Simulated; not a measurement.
# Sr4Cd2Re4, PBE: a self-consistent calculation at fixed positions

Program: an electronic-structure code (development build), plane waves with its own PAW datasets. The cell is a known structure type with other elements put in, at an estimated volume. It was generated, and needn't be a real material.

## Input

Lengths are in Å, energies in eV and positions fractional. Keys for the starting density, mixing and convergence are left out.

```yaml
crystal:
  lattice:
    - [4.247768, 0.0, 0.0]
    - [2.123884, -8.075336, 0.0]
    - [0.0, 0.0, -7.250318]
  atoms:
    - { symbol: Sr, position: [0.29708, 0.40584, 0.39476] }
    - { symbol: Sr, position: [0.70292, 0.59416, 0.89476] }
    - { symbol: Sr, position: [0.46603, 0.06794, 0.73448] }
    - { symbol: Sr, position: [0.53397, 0.93206, 0.23448] }
    - { symbol: Cd, position: [0.09575, 0.8085, 0.57788] }
    - { symbol: Cd, position: [0.90425, 0.1915, 0.07788] }
    - { symbol: Re, position: [0.06294, 0.87412, 0.94128] }
    - { symbol: Re, position: [0.93706, 0.12588, 0.44128] }
    - { symbol: Re, position: [0.32509, 0.34982, 0.98596] }
    - { symbol: Re, position: [0.67491, 0.65018, 0.48596] }
kpoints:
  mp_grid: { grid: [5, 3, 3], shift: [0.5, 0.5, 0.5] }
magnetization:
  spin_polarized: false
scf:
  occupations: { method: fermi_dirac }
  lower_state_search: "off"
hamiltonian:
  pseudopotentials: { kind: paw }
  xc: pbe
basis:
  ecutwfc: 420
```

## Result

- Free energy: -74139.8681 eV per cell, -7413.9868 eV per atom (its zero depends on the PAW datasets)
- Energy extrapolated to zero smearing: -74139.4816 eV per cell
- Valence electrons: 140
- k-points at the start of the run: 16
- Spin: not polarised

Electrons near each atom are the smooth valence density's integral over a sphere (radii in Å: Sr 1.40, Cd 1.40, Re 1.40). The spheres may overlap, only waves up to 11 Å⁻¹ are summed, and the values aren't ionic charges.

| Atom | Electrons |
|---|---|
| Sr 1 | 8.22 |
| Sr 2 | 8.22 |
| Sr 3 | 8.30 |
| Sr 4 | 8.30 |
| Cd 5 | 19.17 |
| Cd 6 | 19.17 |
| Re 7 | 13.50 |
| Re 8 | 13.50 |
| Re 9 | 13.56 |
| Re 10 | 13.56 |

Long-wave Fourier components of the smooth valence density, as its integral over the cell times exp(-iG·r), in electrons:

| h k l | d, Å | Re | Im |
|---|---|---|---|
| 0 1 0 | 8.075 | 18.1 | 0.00 |
| 0 1 1 | 5.395 | -18.8 | -25.0 |
| 0 1 -1 | 5.395 | 18.8 | -25.0 |
| 1 0 0 | 4.108 | 20.2 | 0.00 |
| 1 1 0 | 4.108 | 20.2 | 0.00 |
| 0 2 0 | 4.038 | -17.4 | 0.00 |
| 0 0 2 | 3.625 | 42.2 | 0.51 |
| 1 0 1 | 3.574 | 7.88 | -0.68 |
| 1 0 -1 | 3.574 | -7.88 | -0.68 |
| 1 1 1 | 3.574 | -7.88 | 0.68 |
| 1 1 -1 | 3.574 | 7.88 | 0.68 |
| 0 2 1 | 3.527 | -3.29 | 11.3 |
| 0 2 -1 | 3.527 | 3.29 | 11.3 |
| 1 2 0 | 3.335 | 18.0 | 0.00 |

This state isn't known to be the ground state.
